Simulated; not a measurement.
# Pt2Li4Cl12Rh, r2SCAN: a self-consistent calculation at fixed positions

Program: an electronic-structure code (development build), plane waves with its own PAW datasets. The cell is a crystal's, with a point defect. It was generated, and needn't be a real material.

## Input

Lengths are in Å, energies in eV and positions fractional. Keys for the starting density, mixing and convergence are left out.

```yaml
crystal:
  lattice:
    - [-4.593145, 0.180402, 4.59257]
    - [4.59241, -0.098804, 4.591835]
    - [-0.279206, 9.511081, 0.081597]
  atoms:
    - { symbol: Pt, position: [0.98669, 0.011814, 0.000574] }
    - { symbol: Pt, position: [0.50616, 0.489719, 0.494205] }
    - { symbol: Li, position: [0.992827, 0.48535, 0.253064] }
    - { symbol: Li, position: [0.512889, 0.990113, 0.758413] }
    - { symbol: Li, position: [0.013974, 0.491616, 0.760638] }
    - { symbol: Li, position: [0.506943, 0.007802, 0.24749] }
    - { symbol: Cl, position: [0.269386, 0.732818, 0.511406] }
    - { symbol: Cl, position: [0.780474, 0.232095, 0.015059] }
    - { symbol: Cl, position: [0.998887, 0.991758, 0.238333] }
    - { symbol: Cl, position: [0.493176, 0.491869, 0.727812] }
    - { symbol: Cl, position: [0.254622, 0.774551, 0.008108] }
    - { symbol: Cl, position: [0.74287, 0.255892, 0.498018] }
    - { symbol: Cl, position: [0.993092, 0.985901, 0.759813] }
    - { symbol: Cl, position: [0.496269, 0.4995, 0.268252] }
    - { symbol: Cl, position: [0.244663, 0.227206, 0.004287] }
    - { symbol: Cl, position: [0.720208, 0.725835, 0.512328] }
    - { symbol: Cl, position: [0.248383, 0.26396, 0.49383] }
    - { symbol: Cl, position: [0.761669, 0.743546, 0.002127] }
    - { symbol: Rh, position: [0.003166, 0.897017, 0.467923] }
kpoints:
  mp_grid: { grid: [3, 3, 2], shift: [0.0, 0.0, 0.0] }
magnetization:
  spin_polarized: false
scf:
  occupations: { method: cold, width: 0.0156 }
  lower_state_search: "off"
hamiltonian:
  pseudopotentials: { kind: paw }
  xc: r2scan
basis:
  ecutwfc: 500
```

## Result

- Free energy: -45324.3406 eV per cell, -2385.4916 eV per atom (its zero depends on the PAW datasets)
- Energy extrapolated to zero smearing: -45324.3401 eV per cell
- Valence electrons: 149
- k-points at the start of the run: 10
- Spin: not polarised

Electrons near each atom are the smooth valence density's integral over a sphere (radii in Å: Pt 1.40, Li 1.40, Cl 1.28, Rh 1.40). The spheres may overlap, only waves up to 11 Å⁻¹ are summed, and the values aren't ionic charges.

| Atom | Electrons |
|---|---|
| Pt 1 | 17.94 |
| Pt 2 | 18.08 |
| Li 3 | 2.13 |
| Li 4 | 2.11 |
| Li 5 | 2.10 |
| Li 6 | 2.11 |
| Cl 7 | 6.68 |
| Cl 8 | 6.77 |
| Cl 9 | 6.45 |
| Cl 10 | 6.36 |
| Cl 11 | 6.30 |
| Cl 12 | 6.43 |
| Cl 13 | 6.32 |
| Cl 14 | 6.42 |
| Cl 15 | 6.38 |
| Cl 16 | 6.74 |
| Cl 17 | 6.37 |
| Cl 18 | 6.31 |
| Rh 19 | 16.56 |

Long-wave Fourier components of the smooth valence density, as its integral over the cell times exp(-iG·r), in electrons:

| h k l | d, Å | Re | Im |
|---|---|---|---|
| 0 0 1 | 9.497 | -16.1 | -4.49 |
| 0 1 0 | 6.492 | 12.0 | 7.11 |
| 1 0 0 | 6.488 | 14.7 | 1.48 |
| 1 0 1 | 5.499 | 21.6 | -1.74 |
| 0 1 -1 | 5.436 | 25.2 | -6.35 |
| 0 1 1 | 5.286 | 24.9 | -10.2 |
| 1 0 -1 | 5.226 | 21.0 | 3.53 |
| 0 0 2 | 4.749 | 54.5 | 3.52 |
| 1 1 0 | 4.592 | 52.1 | 6.74 |
| 1 -1 0 | 4.587 | 51.6 | -6.22 |
| 1 -1 1 | 4.230 | -13.1 | 7.82 |
| 1 1 1 | 4.162 | -10.9 | -11.6 |
| 1 1 -1 | 4.106 | -12.3 | -5.36 |
| 1 -1 -1 | 4.037 | -8.81 | 11.8 |

This state isn't known to be the ground state.
